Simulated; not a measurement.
# PuPd3, PBE: a self-consistent calculation at fixed positions

Program: an electronic-structure code (development build), plane waves with its own PAW datasets. The cell matches entry 1522321 of the Crystallography Open Database, at 1.023 times its volume per atom.

## Input

Lengths are in Å, energies in eV and positions fractional. Keys for the starting density, mixing and convergence are left out.

```yaml
crystal:
  lattice:
    - [4.10845023, 0.0, 0.0]
    - [0.0, 4.10845023, 0.0]
    - [0.0, 0.0, 4.10845023]
  atoms:
    - { symbol: Pu, position: [0.0, 0.0, 0.0] }
    - { symbol: Pd, position: [0.0, 0.5, 0.5] }
    - { symbol: Pd, position: [0.5, 0.0, 0.5] }
    - { symbol: Pd, position: [0.5, 0.5, 0.0] }
kpoints:
  mp_grid: { grid: [5, 5, 5], shift: [0.5, 0.5, 0.5] }
magnetization:
  spin_polarized: true
scf:
  occupations: { method: fermi_dirac }
hamiltonian:
  pseudopotentials: { kind: paw }
  xc: pbe
basis:
  ecutwfc: 420
```

## Result

- Free energy: -35992.7844 eV per cell, -8998.1961 eV per atom (its zero depends on the PAW datasets)
- Energy extrapolated to zero smearing: -35992.6179 eV per cell
- Valence electrons: 70
- k-points at the start of the run: 10
- Spin: collinear
- Total spin moment of the cell: about 4.6 μB

Electrons near each atom are the smooth valence density's integral over a sphere (radii in Å: Pu 1.40, Pd 1.40). The spheres may overlap, only waves up to 11 Å⁻¹ are summed, and the values aren't ionic charges. The spin moments are the program's own, from other spheres that don't overlap.

| Atom | Electrons | Spin moment, μB |
|---|---|---|
| Pu 1 | 13.42 | 4.55 |
| Pd 2 | 17.38 | -0.06 |
| Pd 3 | 17.38 | -0.06 |
| Pd 4 | 17.38 | -0.06 |

Long-wave Fourier components of the smooth valence density, as the integral over the cell of the density times exp(-iG·r), in electrons:

| h k l | d, Å | Re | Im |
|---|---|---|---|
| 0 0 1 | 4.109 | -3.85 | 0.00 |
| 0 1 0 | 4.109 | -3.85 | 0.00 |
| 1 0 0 | 4.109 | -3.85 | 0.00 |
| 0 1 1 | 2.905 | -4.22 | 0.00 |
| 0 1 -1 | 2.905 | -4.22 | 0.00 |
| 1 0 1 | 2.905 | -4.22 | 0.00 |
| 1 0 -1 | 2.905 | -4.22 | 0.00 |
| 1 1 0 | 2.905 | -4.22 | 0.00 |
| 1 -1 0 | 2.905 | -4.22 | 0.00 |
| 1 1 1 | 2.372 | 32.9 | 0.00 |
| 1 1 -1 | 2.372 | 32.9 | 0.00 |
| 1 -1 1 | 2.372 | 32.9 | 0.00 |
| 1 -1 -1 | 2.372 | 32.9 | 0.00 |
| 0 0 2 | 2.054 | 26.8 | 0.00 |

This state isn't known to be the ground state. An open f shell has many self-consistent states, and a run often ends in a higher one.
